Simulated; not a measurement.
# V2F4, r2SCAN +U: a self-consistent calculation at fixed positions

Program: an electronic-structure code (development build), plane waves with its own PAW datasets. The cell is a known structure type with other elements put in, at an estimated volume. It was generated, and needn't be a real material.

## Input

Lengths are in Å, energies in eV and positions fractional. Keys for the starting density, mixing and convergence are left out.

```yaml
crystal:
  lattice:
    - [4.91181536, 0.0, 0.0]
    - [0.0, 4.91181536, 0.0]
    - [0.0, 0.0, 3.22879006]
  atoms:
    - { symbol: V, position: [0.0, 0.0, 0.0], spin: 3.0 }
    - { symbol: V, position: [0.5, 0.5, 0.5], spin: 3.0 }
    - { symbol: F, position: [0.304, 0.304, 0.0] }
    - { symbol: F, position: [0.696, 0.696, 0.0] }
    - { symbol: F, position: [0.804, 0.196, 0.5] }
    - { symbol: F, position: [0.196, 0.804, 0.5] }
kpoints:
  mp_grid: { grid: [4, 4, 6], shift: [0.0, 0.0, 0.5] }
magnetization:
  spin_polarized: true
scf:
  occupations: { method: gaussian, width: 0.0108 }
hamiltonian:
  pseudopotentials: { kind: paw }
  xc: r2scan
  hubbard:
    projectors: all-electron-ortho-atomic
    sites: [{ species: V, l: d, u_eff: 3.27 }]
basis:
  ecutwfc: 500
```

## Result

- Free energy: -9078.3060 eV per cell, -1513.0510 eV per atom (its zero depends on the PAW datasets)
- Energy extrapolated to zero smearing: -9078.3060 eV per cell
- Valence electrons: 54
- k-points at the start of the run: 18
- Spin: collinear
- Total spin moment of the cell: about 6.0 μB

Electrons near each atom are the smooth valence density's integral over a sphere (radii in Å: V 1.40, F 0.96). The spheres may overlap, only waves up to 11 Å⁻¹ are summed, and the values aren't ionic charges. The spin moments are the program's own, from other spheres that don't overlap.

| Atom | Electrons | Spin moment, μB |
|---|---|---|
| V 1 | 12.06 | 2.33 |
| V 2 | 12.06 | 2.33 |
| F 3 | 6.78 | 0.02 |
| F 4 | 6.78 | 0.02 |
| F 5 | 6.78 | 0.02 |
| F 6 | 6.78 | 0.02 |

Long-wave Fourier components of the smooth valence density, as its integral over the cell times exp(-iG·r), in electrons:

| h k l | d, Å | Re | Im |
|---|---|---|---|
| 1 1 0 | 3.473 | 20.8 | 0.00 |
| 1 -1 0 | 3.473 | 20.8 | 0.00 |
| 0 1 1 | 2.698 | 8.63 | 0.00 |
| 0 1 -1 | 2.698 | 8.63 | 0.00 |
| 1 0 1 | 2.698 | 8.63 | 0.00 |
| 1 0 -1 | 2.698 | 8.63 | 0.00 |
| 0 2 0 | 2.456 | -0.64 | 0.00 |
| 2 0 0 | 2.456 | -0.64 | 0.00 |
| 1 1 1 | 2.365 | -16.7 | 0.00 |
| 1 1 -1 | 2.365 | -16.7 | 0.00 |
| 1 -1 1 | 2.365 | 16.7 | 0.00 |
| 1 -1 -1 | 2.365 | 16.7 | 0.00 |
| 1 2 0 | 2.197 | 10.5 | 0.00 |
| 1 -2 0 | 2.197 | -10.5 | 0.00 |

This state isn't known to be the ground state.
